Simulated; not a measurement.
# Cr4Si2O8, LDA: a self-consistent calculation at fixed positions

Program: an electronic-structure code (development build), plane waves with its own PAW datasets. The cell matches entry 9006640 of the Crystallography Open Database, at 1.047 times its volume per atom.

## Input

Lengths are in Å, energies in eV and positions fractional. Keys for the starting density, mixing and convergence are left out.

```yaml
crystal:
  lattice:
    - [0.0, 5.66786463, 4.8655885]
    - [2.8938086, 0.0, 4.8655885]
    - [2.8938086, 5.66786463, 0.0]
  symmetry: { detect: false, time_reversal: true }
  atoms:
    - { symbol: Cr, position: [0.48166, 0.48166, 0.76834], spin: 3.0 }
    - { symbol: Cr, position: [0.76834, 0.76834, 0.48166], spin: 3.0 }
    - { symbol: Cr, position: [0.51834, 0.51834, 0.23166], spin: -3.0 }
    - { symbol: Cr, position: [0.23166, 0.23166, 0.51834], spin: -3.0 }
    - { symbol: Si, position: [0.125, 0.125, 0.125] }
    - { symbol: Si, position: [0.875, 0.875, 0.875] }
    - { symbol: O, position: [0.32268, 0.13702, 0.7757] }
    - { symbol: O, position: [0.13702, 0.32268, 0.2646] }
    - { symbol: O, position: [0.2646, 0.7757, 0.13702] }
    - { symbol: O, position: [0.7757, 0.2646, 0.32268] }
    - { symbol: O, position: [0.67732, 0.86298, 0.2243] }
    - { symbol: O, position: [0.86298, 0.67732, 0.7354] }
    - { symbol: O, position: [0.7354, 0.2243, 0.86298] }
    - { symbol: O, position: [0.2243, 0.7354, 0.67732] }
kpoints:
  mp_grid: { grid: [4, 4, 4], shift: [0.5, 0.5, 0.0] }
magnetization:
  spin_polarized: true
scf:
  occupations: { method: methfessel_paxton, width: 0.0226 }
  lower_state_search: standard
hamiltonian:
  pseudopotentials: { kind: paw }
  xc: lda
basis:
  ecutwfc: 420
```

## Result

- Free energy: -18956.8847 eV per cell, -1354.0632 eV per atom (its zero depends on the PAW datasets)
- Energy extrapolated to zero smearing: -18956.8847 eV per cell
- Valence electrons: 112
- k-points at the start of the run: 32
- Spin: collinear
- Total spin moment of the cell: about 0.0 μB

Electrons near each atom are the smooth valence density's integral over a sphere (radii in Å: Cr 1.40, Si 1.40, O 0.95). The spheres may overlap, only waves up to 11 Å⁻¹ are summed, and the values aren't ionic charges. The spin moments are the program's own, from other spheres that don't overlap.

| Atom | Electrons | Spin moment, μB |
|---|---|---|
| Cr 1 | 13.30 | -2.84 |
| Cr 2 | 13.30 | 2.84 |
| Cr 3 | 13.30 | 2.84 |
| Cr 4 | 13.30 | -2.84 |
| Si 5 | 6.84 | 0.00 |
| Si 6 | 6.84 | 0.00 |
| O 7 | 5.79 | -0.01 |
| O 8 | 5.79 | -0.01 |
| O 9 | 5.79 | 0.01 |
| O 10 | 5.79 | 0.01 |
| O 11 | 5.79 | 0.01 |
| O 12 | 5.79 | 0.01 |
| O 13 | 5.79 | -0.01 |
| O 14 | 5.79 | -0.01 |

Long-wave Fourier components of the smooth valence density, as its integral over the cell times exp(-iG·r), in electrons:

| h k l | d, Å | Re | Im |
|---|---|---|---|
| 0 0 1 | 4.555 | -14.2 | 0.00 |
| 0 1 0 | 4.555 | -14.2 | 0.00 |
| 1 0 0 | 4.555 | -14.2 | 0.00 |
| 1 1 1 | 4.555 | 14.2 | 0.00 |
| 0 1 -1 | 3.692 | -0.56 | 0.00 |
| 2 1 1 | 3.692 | 0.56 | 0.00 |
| 1 0 2 | 3.009 | 0.35 | 0.00 |
| 1 -1 1 | 3.009 | -0.35 | 0.00 |
| 2 0 1 | 3.009 | 0.35 | 0.00 |
| 2 1 2 | 3.009 | 0.35 | 0.00 |
| 2 0 2 | 2.834 | -26.5 | 0.00 |
| 1 1 -1 | 2.745 | 28.0 | 0.00 |
| 1 2 0 | 2.745 | -28.0 | 0.00 |
| 2 1 0 | 2.745 | -28.0 | 0.00 |

This state isn't known to be the ground state.
